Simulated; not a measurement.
# GdO, B3LYP: a self-consistent calculation at fixed positions

Program: an electronic-structure code (development build), plane waves with its own PAW datasets. The cell matches entry 1539084 of the Crystallography Open Database, at 0.996 times its volume per atom.

## Input

Lengths are in Å, energies in eV and positions fractional. Keys for the starting density, mixing and convergence are left out.

```yaml
crystal:
  lattice:
    - [0.0, 2.696416, 2.696416]
    - [2.696416, 0.0, 2.696416]
    - [2.696416, 2.696416, 0.0]
  atoms:
    - { symbol: Gd, position: [0.0, 0.0, 0.0] }
    - { symbol: O, position: [0.25, 0.25, 0.25] }
kpoints:
  mp_grid: { grid: [4, 4, 4], shift: [0, 0, 0] }
magnetization:
  spin_polarized: false
scf:
  occupations: { method: fermi_dirac }
hamiltonian:
  pseudopotentials: { kind: paw }
  xc: b3lyp
basis:
  ecutwfc: 420
```

## Result

The hybrid ran on the mesh above. Its free energy and density were then corrected to a 6×6×6 mesh, by adding the change that a BLYP run showed between the two meshes.

- Free energy: -9911.1264 eV per cell, -4955.5632 eV per atom (its zero depends on the PAW datasets)
- Valence electrons: 24
- Spin: not polarised

Electrons near each atom are the smooth valence density's integral over a sphere (radii in Å: Gd 1.40, O 0.95). The spheres may overlap, only waves up to 11 Å⁻¹ are summed, and the values aren't ionic charges.

| Atom | Electrons |
|---|---|
| Gd 1 | 16.01 |
| O 2 | 5.72 |

Long-wave Fourier components of the smooth valence density, as its integral over the cell times exp(-iG·r), in electrons:

| h k l | d, Å | Re | Im |
|---|---|---|---|
| 0 0 1 | 3.114 | 11.0 | -4.74 |
| 0 1 0 | 3.114 | 11.0 | -4.74 |
| 1 0 0 | 3.114 | 11.0 | -4.74 |
| 1 1 1 | 3.114 | 11.0 | 4.74 |
| 0 1 1 | 2.696 | 5.46 | 0.00 |
| 1 0 1 | 2.696 | 5.46 | 0.00 |
| 1 1 0 | 2.696 | 5.46 | 0.00 |
| 0 1 -1 | 1.907 | 9.02 | 0.00 |
| 1 0 -1 | 1.907 | 9.02 | 0.00 |
| 1 1 2 | 1.907 | 9.02 | 0.00 |
| 1 2 1 | 1.907 | 9.02 | 0.00 |
| 1 -1 0 | 1.907 | 9.02 | 0.00 |
| 2 1 1 | 1.907 | 9.02 | 0.00 |
| 1 1 -1 | 1.626 | 4.52 | -2.12 |

This state isn't known to be the ground state.
